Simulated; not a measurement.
# Bi2PrBrO4, PBE: a self-consistent calculation at fixed positions

Program: an electronic-structure code (development build), plane waves with its own PAW datasets. The cell is strained, with displaced atoms. It was generated, and needn't be a real material.

## Input

Lengths are in Å, energies in eV and positions fractional. Keys for the starting density, mixing and convergence are left out.

```yaml
crystal:
  lattice:
    - [3.853863, 0.011533, -0.025244]
    - [0.011533, 3.821373, -0.009125]
    - [-0.059182, -0.021392, 9.050107]
  atoms:
    - { symbol: Bi, position: [0.484321, 0.505983, 0.723072] }
    - { symbol: Bi, position: [0.507299, 0.512759, 0.282102] }
    - { symbol: Pr, position: [0.001431, 0.982273, 0.999295] }
    - { symbol: Br, position: [0.999372, 0.005686, 0.499697] }
    - { symbol: O, position: [0.496109, 0.003599, 0.851318] }
    - { symbol: O, position: [0.025258, 0.495567, 0.845641] }
    - { symbol: O, position: [0.490288, 0.028298, 0.152815] }
    - { symbol: O, position: [0.979606, 0.496585, 0.157389] }
kpoints:
  mp_grid: { grid: [5, 5, 2], shift: [0.0, 0.0, 0.0] }
magnetization:
  spin_polarized: false
scf:
  occupations: { method: fermi_dirac }
  lower_state_search: "off"
hamiltonian:
  pseudopotentials: { kind: paw }
  xc: pbe
basis:
  ecutwfc: 420
```

## Result

- Free energy: -36784.8848 eV per cell, -4598.1106 eV per atom (its zero depends on the PAW datasets)
- Energy extrapolated to zero smearing: -36784.6524 eV per cell
- Valence electrons: 74
- k-points at the start of the run: 26
- Spin: not polarised

Electrons near each atom are the smooth valence density's integral over a sphere (radii in Å: Bi 1.40, Pr 1.40, Br 1.40, O 0.95). The spheres may overlap, only waves up to 11 Å⁻¹ are summed, and the values aren't ionic charges.

| Atom | Electrons |
|---|---|
| Bi 1 | 12.81 |
| Bi 2 | 12.78 |
| Pr 3 | 10.59 |
| Br 4 | 6.09 |
| O 5 | 5.72 |
| O 6 | 5.74 |
| O 7 | 5.71 |
| O 8 | 5.72 |

Long-wave Fourier components of the smooth valence density, as its integral over the cell times exp(-iG·r), in electrons:

| h k l | d, Å | Re | Im |
|---|---|---|---|
| 0 0 1 | 9.050 | 13.5 | -0.04 |
| 0 0 2 | 4.525 | -14.1 | 0.90 |
| 1 0 0 | 3.854 | -7.79 | -1.15 |
| 0 1 0 | 3.821 | -7.82 | 0.56 |
| 1 0 -1 | 3.562 | 4.13 | -0.35 |
| 1 0 1 | 3.529 | 8.64 | -0.35 |
| 0 1 -1 | 3.526 | 7.07 | 0.00 |
| 0 1 1 | 3.514 | 6.62 | -0.04 |
| 0 0 3 | 3.017 | -6.46 | 0.25 |
| 1 0 -2 | 2.953 | 21.4 | 0.95 |
| 0 1 -2 | 2.926 | 23.7 | 0.37 |
| 1 0 2 | 2.915 | 22.4 | 0.05 |
| 0 1 2 | 2.913 | 22.0 | -0.27 |
| 1 1 0 | 2.721 | 4.40 | 0.36 |

This state isn't known to be the ground state.
